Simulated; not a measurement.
# NdRbO2, PBE +U: a self-consistent calculation at fixed positions

Program: an electronic-structure code (development build), plane waves with its own PAW datasets. The cell is strained, with displaced atoms. It was generated, and needn't be a real material.

## Input

Lengths are in Å, energies in eV and positions fractional. Keys for the starting density, mixing and convergence are left out.

```yaml
crystal:
  lattice:
    - [1.829928, 3.189112, 0.003428]
    - [-1.844648, 3.197611, -3.1e-05]
    - [0.011112, -2.125389, 6.572078]
  atoms:
    - { symbol: Nd, position: [0.509716, 0.502081, 0.51575] }
    - { symbol: Rb, position: [0.971678, 0.048787, 0.026469] }
    - { symbol: O, position: [0.205861, 0.164363, 0.659345] }
    - { symbol: O, position: [0.830531, 0.753311, 0.351078] }
kpoints:
  mp_grid: { grid: [6, 6, 3], shift: [0.5, 0.5, 0.0] }
magnetization:
  spin_polarized: true
scf:
  occupations: { method: fermi_dirac }
hamiltonian:
  pseudopotentials: { kind: paw }
  xc: pbe
  hubbard:
    projectors: all-electron-ortho-atomic
    sites: [{ species: Nd, l: f, u_eff: 5.57 }]
basis:
  ecutwfc: 420
```

## Result

- Free energy: -11737.2815 eV per cell, -2934.3204 eV per atom (its zero depends on the PAW datasets)
- Energy extrapolated to zero smearing: -11737.2815 eV per cell
- Valence electrons: 35
- k-points at the start of the run: 54
- Spin: collinear
- Total spin moment of the cell: about 3.0 μB

Electrons near each atom are the smooth valence density's integral over a sphere (radii in Å: Nd 1.40, Rb 1.40, O 0.95). The spheres may overlap, only waves up to 11 Å⁻¹ are summed, and the values aren't ionic charges. The spin moments are the program's own, from other spheres that don't overlap.

| Atom | Electrons | Spin moment, μB |
|---|---|---|
| Nd 1 | 11.69 | 2.83 |
| Rb 2 | 7.49 | 0.00 |
| O 3 | 5.69 | -0.03 |
| O 4 | 5.65 | -0.02 |

Eigenvalues of the Hubbard occupation matrices (spin up; spin down):

- Nd 1 4f: 0.00 0.02 0.02 0.04 1.00 1.00 1.00; 0.00 0.01 0.01 0.01 0.01 0.02 0.03

Long-wave Fourier components of the smooth valence density, as its integral over the cell times exp(-iG·r), in electrons:

| h k l | d, Å | Re | Im |
|---|---|---|---|
| 0 0 1 | 6.573 | -10.9 | 0.13 |
| 0 0 2 | 3.287 | 7.98 | -2.71 |
| 1 1 -1 | 3.152 | -3.16 | -0.13 |
| 0 1 0 | 3.150 | -0.17 | -0.58 |
| 1 0 0 | 3.139 | 1.06 | 0.80 |
| 1 1 0 | 3.039 | 3.65 | -2.08 |
| 0 1 -1 | 3.037 | 2.41 | -2.56 |
| 1 0 -1 | 3.023 | 1.58 | 2.41 |
| 1 1 -2 | 2.679 | 16.3 | 2.95 |
| 0 1 1 | 2.678 | 14.1 | -1.01 |
| 1 0 1 | 2.674 | 13.7 | -1.54 |
| 1 1 1 | 2.483 | 5.44 | 0.81 |
| 0 1 -2 | 2.482 | 4.06 | 1.12 |
| 1 0 -2 | 2.472 | 3.37 | 0.54 |

This state isn't known to be the ground state. An open f shell has many self-consistent states, and a run often ends in a higher one.
